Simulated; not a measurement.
# O10Sr2CsTa3, revPBE: a self-consistent calculation at fixed positions

Program: an electronic-structure code (development build), plane waves with its own PAW datasets. The cell is strained, with displaced atoms. It was generated, and needn't be a real material.

## Input

Lengths are in Å, energies in eV and positions fractional. Keys for the starting density, mixing and convergence are left out.

```yaml
crystal:
  lattice:
    - [3.95169353, 0.02572016, 0.0033495]
    - [0.02572016, 3.85766937, -0.0178624]
    - [0.01334639, -0.07117428, 15.38776132]
  atoms:
    - { symbol: O, position: [0.00039228, 0.50721275, 0.25525274] }
    - { symbol: O, position: [0.49670156, 0.00894674, 0.25728802] }
    - { symbol: O, position: [0.00269475, 0.49623546, 0.74115536] }
    - { symbol: O, position: [0.51091259, 0.99606964, 0.74224831] }
    - { symbol: Sr, position: [0.50117864, 0.50027412, 0.14036065] }
    - { symbol: Sr, position: [0.50056352, 0.49791442, 0.85550421] }
    - { symbol: O, position: [0.01069922, 0.98255734, 0.3940908] }
    - { symbol: O, position: [0.9860624, 0.98763887, 0.60769786] }
    - { symbol: Cs, position: [0.49156394, 0.50081413, 0.49637287] }
    - { symbol: Ta, position: [0.01098465, 0.99800469, 0.28507611] }
    - { symbol: Ta, position: [0.01163473, 0.00362324, 0.71577463] }
    - { symbol: O, position: [0.99887077, 0.9844923, 0.12790175] }
    - { symbol: O, position: [0.99923505, 0.98988602, 0.86808631] }
    - { symbol: O, position: [0.01173524, 0.50565536, 0.99852021] }
    - { symbol: O, position: [0.49244878, 0.00716175, 0.99964434] }
    - { symbol: Ta, position: [0.99922031, 0.99221053, 0.00084082] }
kpoints:
  mp_grid: { grid: [5, 5, 2], shift: [0.5, 0.0, 0.0] }
magnetization:
  spin_polarized: false
scf:
  occupations: { method: gaussian, width: 0.028 }
  lower_state_search: "off"
hamiltonian:
  pseudopotentials: { kind: paw }
  xc: revpbe
basis:
  ecutwfc: 420
```

## Result

- Free energy: -48306.7323 eV per cell, -3019.1708 eV per atom (its zero depends on the PAW datasets)
- Energy extrapolated to zero smearing: -48306.7323 eV per cell
- Valence electrons: 128
- k-points at the start of the run: 26
- Spin: not polarised

Electrons near each atom are the smooth valence density's integral over a sphere (radii in Å: O 0.95, Sr 1.40, Cs 1.40, Ta 1.40). The spheres may overlap, only waves up to 11 Å⁻¹ are summed, and the values aren't ionic charges.

| Atom | Electrons |
|---|---|
| O 1 | 5.83 |
| O 2 | 5.79 |
| O 3 | 5.84 |
| O 4 | 5.80 |
| Sr 5 | 8.06 |
| Sr 6 | 8.07 |
| O 7 | 5.88 |
| O 8 | 5.90 |
| Cs 9 | 6.71 |
| Ta 10 | 12.42 |
| Ta 11 | 12.52 |
| O 12 | 5.75 |
| O 13 | 5.72 |
| O 14 | 5.88 |
| O 15 | 5.83 |
| Ta 16 | 12.15 |

Long-wave Fourier components of the smooth valence density, as the integral over the cell of the density times exp(-iG·r), in electrons:

| h k l | d, Å | Re | Im |
|---|---|---|---|
| 0 0 1 | 15.387 | 20.2 | 0.16 |
| 0 0 2 | 7.694 | -15.3 | 0.02 |
| 0 0 3 | 5.129 | 12.9 | -1.31 |
| 1 0 0 | 3.951 | 28.9 | -1.64 |
| 0 1 0 | 3.857 | 28.6 | 1.99 |
| 0 0 4 | 3.847 | 23.2 | 0.00 |
| 1 0 1 | 3.829 | -0.20 | 0.04 |
| 1 0 -1 | 3.826 | 1.47 | -0.27 |
| 0 1 1 | 3.733 | 1.02 | 0.23 |
| 1 0 2 | 3.518 | -5.14 | -0.23 |
| 1 0 -2 | 3.512 | -6.81 | 0.36 |
| 0 1 -2 | 3.461 | -5.87 | 0.69 |
| 0 1 2 | 3.435 | -5.82 | 0.60 |
| 1 0 3 | 3.133 | 23.4 | -0.77 |

This state isn't known to be the ground state.
